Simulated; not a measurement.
# Cu2P4Ho2, PBE: a self-consistent calculation at fixed positions

Program: an electronic-structure code (development build), plane waves with its own PAW datasets. The cell matches entry 1531904 of the Crystallography Open Database, at 0.989 times its volume per atom.

## Input

Lengths are in Å, energies in eV and positions fractional. Keys for the starting density, mixing and convergence are left out.

```yaml
crystal:
  lattice:
    - [2.62634232, 2.64228068, 0.0]
    - [2.62634232, -2.64228068, 0.0]
    - [0.0, 0.0, -9.60784059]
  atoms:
    - { symbol: Cu, position: [0.25, 0.25, 0.5] }
    - { symbol: Cu, position: [0.75, 0.75, 0.5] }
    - { symbol: P, position: [0.25, 0.25, 0.0] }
    - { symbol: P, position: [0.75, 0.75, 0.0] }
    - { symbol: Ho, position: [0.25, 0.75, 0.765] }
    - { symbol: Ho, position: [0.75, 0.25, 0.235] }
    - { symbol: P, position: [0.25, 0.75, 0.3403] }
    - { symbol: P, position: [0.75, 0.25, 0.6597] }
kpoints:
  mp_grid: { grid: [5, 5, 2], shift: [0.0, 0.0, 0.0] }
magnetization:
  spin_polarized: true
scf:
  occupations: { method: fermi_dirac, width: 0.055 }
hamiltonian:
  pseudopotentials: { kind: paw }
  xc: pbe
basis:
  ecutwfc: 420
```

## Result

- Free energy: -38918.1917 eV per cell, -4864.7740 eV per atom (its zero depends on the PAW datasets)
- Energy extrapolated to zero smearing: -38918.1666 eV per cell
- Valence electrons: 100
- k-points at the start of the run: 26 (the crystal's symmetry wasn't imposed)
- Spin: collinear
- Total spin moment of the cell: about 0.0 μB

Electrons near each atom are the smooth valence density's integral over a sphere (radii in Å: Cu 1.40, P 1.39, Ho 1.40). The spheres may overlap, only waves up to 11 Å⁻¹ are summed, and the values aren't ionic charges. The spin moments are the program's own, from other spheres that don't overlap.

| Atom | Electrons | Spin moment, μB |
|---|---|---|
| Cu 1 | 18.94 | 0.00 |
| Cu 2 | 18.94 | 0.00 |
| P 3 | 4.48 | 0.00 |
| P 4 | 4.48 | 0.00 |
| Ho 5 | 18.99 | -3.75 |
| Ho 6 | 18.99 | 3.75 |
| P 7 | 4.77 | 0.01 |
| P 8 | 4.77 | -0.01 |

Long-wave Fourier components of the smooth valence density, as its integral over the cell times exp(-iG·r), in electrons:

| h k l | d, Å | Re | Im |
|---|---|---|---|
| 0 0 1 | 9.608 | -28.9 | 0.00 |
| 0 0 2 | 4.804 | 3.92 | 0.00 |
| 0 1 1 | 3.474 | -25.4 | 0.00 |
| 0 1 -1 | 3.474 | 25.4 | 0.00 |
| 1 0 1 | 3.474 | 25.4 | 0.00 |
| 1 0 -1 | 3.474 | -25.4 | 0.00 |
| 0 0 3 | 3.203 | -29.9 | 0.00 |
| 0 1 2 | 2.944 | -8.09 | 0.00 |
| 0 1 -2 | 2.944 | 8.09 | 0.00 |
| 1 0 2 | 2.944 | 8.09 | 0.00 |
| 1 0 -2 | 2.944 | -8.09 | 0.00 |
| 1 -1 0 | 2.642 | 2.88 | 0.00 |
| 1 1 0 | 2.626 | -2.93 | 0.00 |
| 1 -1 1 | 2.548 | -25.5 | 0.00 |

This state isn't known to be the ground state. An open f shell has many self-consistent states, and a run often ends in a higher one.
